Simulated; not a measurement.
# Sb2Te4Sn, r2SCAN: a self-consistent calculation at fixed positions

Program: an electronic-structure code (development build), plane waves with its own PAW datasets. The cell is a known structure type with other elements put in, at an estimated volume, with no exact symmetry. It was generated, and needn't be a real material.

## Input

Lengths are in Å, energies in eV and positions fractional. Keys for the starting density, mixing and convergence are left out.

```yaml
crystal:
  lattice:
    - [4.25440799, 0.14468521, 0.03949563]
    - [-2.00190268, 3.77525505, -0.0446632]
    - [-1.95806191, 1.11740455, 14.0676789]
  atoms:
    - { symbol: Sb, position: [0.465773, 0.662261, 0.290645] }
    - { symbol: Sb, position: [0.581051, 0.417924, 0.70588] }
    - { symbol: Te, position: [0.131411, 0.839534, 0.448832] }
    - { symbol: Te, position: [0.789499, 0.124327, 0.562249] }
    - { symbol: Sn, position: [0.02681, 0.013217, 0.00074] }
    - { symbol: Te, position: [0.264513, 0.667089, 0.852167] }
    - { symbol: Te, position: [0.742207, 0.283727, 0.140437] }
kpoints:
  mp_grid: { grid: [5, 5, 2], shift: [0.0, 0.5, 0.5] }
magnetization:
  spin_polarized: false
scf:
  occupations: { method: fermi_dirac }
  lower_state_search: "off"
hamiltonian:
  pseudopotentials: { kind: paw }
  xc: r2scan
basis:
  ecutwfc: 500
```

## Result

- Free energy: -47015.4306 eV per cell, -6716.4901 eV per atom (its zero depends on the PAW datasets)
- Energy extrapolated to zero smearing: -47015.3881 eV per cell
- Valence electrons: 108
- k-points at the start of the run: 25
- Spin: not polarised

Electrons near each atom are the smooth valence density's integral over a sphere (radii in Å: Sb 1.40, Te 1.40, Sn 1.40). The spheres may overlap, only waves up to 11 Å⁻¹ are summed, and the values aren't ionic charges.

| Atom | Electrons |
|---|---|
| Sb 1 | 12.84 |
| Sb 2 | 12.87 |
| Te 3 | 14.03 |
| Te 4 | 14.06 |
| Sn 5 | 12.02 |
| Te 6 | 14.02 |
| Te 7 | 14.02 |

Long-wave Fourier components of the smooth valence density, as the integral over the cell of the density times exp(-iG·r), in electrons:

| h k l | d, Å | Re | Im |
|---|---|---|---|
| 0 0 1 | 14.093 | -4.01 | 1.31 |
| 0 0 2 | 7.046 | 4.12 | -2.40 |
| 0 0 3 | 4.698 | -7.23 | 0.04 |
| 0 1 0 | 3.830 | 1.01 | 3.28 |
| 1 0 0 | 3.814 | -1.03 | 3.85 |
| 0 1 1 | 3.770 | -1.05 | -9.36 |
| 1 0 -1 | 3.759 | 0.09 | -3.49 |
| 0 1 -1 | 3.626 | -7.39 | 0.50 |
| 1 0 1 | 3.610 | 7.40 | -4.74 |
| 1 -1 -1 | 3.596 | -0.75 | 0.84 |
| 1 -1 0 | 3.578 | -9.60 | 2.38 |
| 0 0 4 | 3.523 | 2.86 | -1.92 |
| 0 1 2 | 3.479 | -3.61 | -5.52 |
| 1 0 -2 | 3.473 | -3.22 | -3.58 |

This state isn't known to be the ground state.
